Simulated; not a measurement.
# F6ZnTi, PBEsol: a self-consistent calculation at fixed positions

Program: an electronic-structure code (development build), plane waves with its own PAW datasets. The cell is a known structure type with other elements put in, then strained and with its atoms displaced. It was generated, and needn't be a real material.

## Input

Lengths are in Å, energies in eV and positions fractional. Keys for the starting density, mixing and convergence are left out.

```yaml
crystal:
  lattice:
    - [5.152428, -0.044637, 0.005665]
    - [-2.614871, 4.540538, 0.074014]
    - [-2.5841, 1.606697, 4.632328]
  atoms:
    - { symbol: F, position: [0.386291, 0.959648, 0.21395] }
    - { symbol: F, position: [0.06254, 0.22407, 0.225802] }
    - { symbol: F, position: [0.773288, 0.614778, 0.201229] }
    - { symbol: F, position: [0.616009, 0.01669, 0.800102] }
    - { symbol: F, position: [0.968421, 0.803263, 0.78997] }
    - { symbol: F, position: [0.216816, 0.389148, 0.800946] }
    - { symbol: Zn, position: [0.987943, 0.984454, 0.014291] }
    - { symbol: Ti, position: [0.504529, 0.489339, 0.505808] }
kpoints:
  mp_grid: { grid: [4, 4, 4], shift: [0.5, 0.5, 0.5] }
magnetization:
  spin_polarized: false
scf:
  occupations: { method: fermi_dirac }
  lower_state_search: "off"
hamiltonian:
  pseudopotentials: { kind: paw }
  xc: pbesol
basis:
  ecutwfc: 420
```

## Result

- Free energy: -10556.2043 eV per cell, -1319.5255 eV per atom (its zero depends on the PAW datasets)
- Energy extrapolated to zero smearing: -10556.1600 eV per cell
- Valence electrons: 66
- k-points at the start of the run: 32
- Spin: not polarised

Electrons near each atom are the smooth valence density's integral over a sphere (radii in Å: F 0.96, Zn 1.40, Ti 1.40). The spheres may overlap, only waves up to 11 Å⁻¹ are summed, and the values aren't ionic charges.

| Atom | Electrons |
|---|---|
| F 1 | 6.64 |
| F 2 | 6.63 |
| F 3 | 6.71 |
| F 4 | 6.68 |
| F 5 | 6.65 |
| F 6 | 6.63 |
| Zn 7 | 13.56 |
| Ti 8 | 9.99 |

Long-wave Fourier components of the smooth valence density, as the integral over the cell of the density times exp(-iG·r), in electrons:

| h k l | d, Å | Re | Im |
|---|---|---|---|
| 0 0 1 | 4.607 | 10.8 | -0.84 |
| 1 -1 -1 | 4.305 | 7.39 | 1.27 |
| 1 0 0 | 4.253 | 5.73 | -0.09 |
| 0 1 0 | 4.250 | 6.86 | 1.14 |
| 0 1 1 | 3.841 | 16.4 | 1.89 |
| 1 -1 0 | 3.751 | 19.2 | 0.09 |
| 1 0 -1 | 3.705 | 17.3 | 1.05 |
| 1 -1 -2 | 2.762 | 17.4 | 0.49 |
| 1 0 1 | 2.753 | 15.1 | 0.33 |
| 0 1 -1 | 2.700 | 16.6 | 1.91 |
| 1 -2 -1 | 2.619 | 0.55 | -2.54 |
| 1 1 0 | 2.580 | -0.51 | 1.13 |
| 2 -1 -1 | 2.576 | 0.10 | 1.18 |
| 0 1 2 | 2.394 | -1.86 | 0.32 |

This state isn't known to be the ground state.
